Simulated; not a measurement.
# YbC2Pt2, r2SCAN: a self-consistent calculation at fixed positions

Program: an electronic-structure code (development build), plane waves with its own PAW datasets. The cell is a known structure type with other elements put in, at an estimated volume. It was generated, and needn't be a real material.

## Input

Lengths are in Å, energies in eV and positions fractional. Keys for the starting density, mixing and convergence are left out.

```yaml
crystal:
  lattice:
    - [0.0, 3.804629, 0.0]
    - [3.804629, 0.0, 0.0]
    - [1.902314, 1.902314, -4.509479]
  atoms:
    - { symbol: Yb, position: [0.0, 0.0, 0.0] }
    - { symbol: C, position: [0.375, 0.375, 0.25] }
    - { symbol: C, position: [0.625, 0.625, 0.75] }
    - { symbol: Pt, position: [0.75, 0.25, 0.5] }
    - { symbol: Pt, position: [0.25, 0.75, 0.5] }
kpoints:
  mp_grid: { grid: [5, 5, 4], shift: [0.0, 0.0, 0.0] }
magnetization:
  spin_polarized: false
scf:
  occupations: { method: cold, width: 0.0153 }
  lower_state_search: standard
hamiltonian:
  pseudopotentials: { kind: paw }
  xc: r2scan
basis:
  ecutwfc: 500
```

## Result

- Free energy: -39379.3717 eV per cell, -7875.8743 eV per atom (its zero depends on the PAW datasets)
- Energy extrapolated to zero smearing: -39379.3717 eV per cell
- Valence electrons: 68
- k-points at the start of the run: 33
- Spin: not polarised

Electrons near each atom are the smooth valence density's integral over a sphere (radii in Å: Yb 1.40, C 1.06, Pt 1.40). The spheres may overlap, only waves up to 11 Å⁻¹ are summed, and the values aren't ionic charges.

| Atom | Electrons |
|---|---|
| Yb 1 | 22.19 |
| C 2 | 3.60 |
| C 3 | 3.60 |
| Pt 4 | 17.48 |
| Pt 5 | 17.48 |

Long-wave Fourier components of the smooth valence density, as its integral over the cell times exp(-iG·r), in electrons:

| h k l | d, Å | Re | Im |
|---|---|---|---|
| 0 0 1 | 4.510 | -8.51 | 0.00 |
| 0 1 0 | 3.506 | 14.1 | 0.00 |
| 0 1 1 | 3.506 | 14.1 | 0.00 |
| 1 0 0 | 3.506 | 14.1 | 0.00 |
| 1 0 1 | 3.506 | 14.1 | 0.00 |
| 1 1 1 | 2.690 | -0.18 | 0.00 |
| 1 -1 0 | 2.690 | -0.18 | 0.00 |
| 0 1 2 | 2.359 | 16.1 | 0.00 |
| 1 0 2 | 2.359 | 16.1 | 0.00 |
| 0 1 -1 | 2.359 | 16.1 | 0.00 |
| 1 0 -1 | 2.359 | 16.1 | 0.00 |
| 1 1 0 | 2.310 | 29.8 | 0.00 |
| 1 1 2 | 2.310 | 29.8 | 0.00 |
| 1 -1 1 | 2.310 | 29.8 | 0.00 |

This state isn't known to be the ground state.
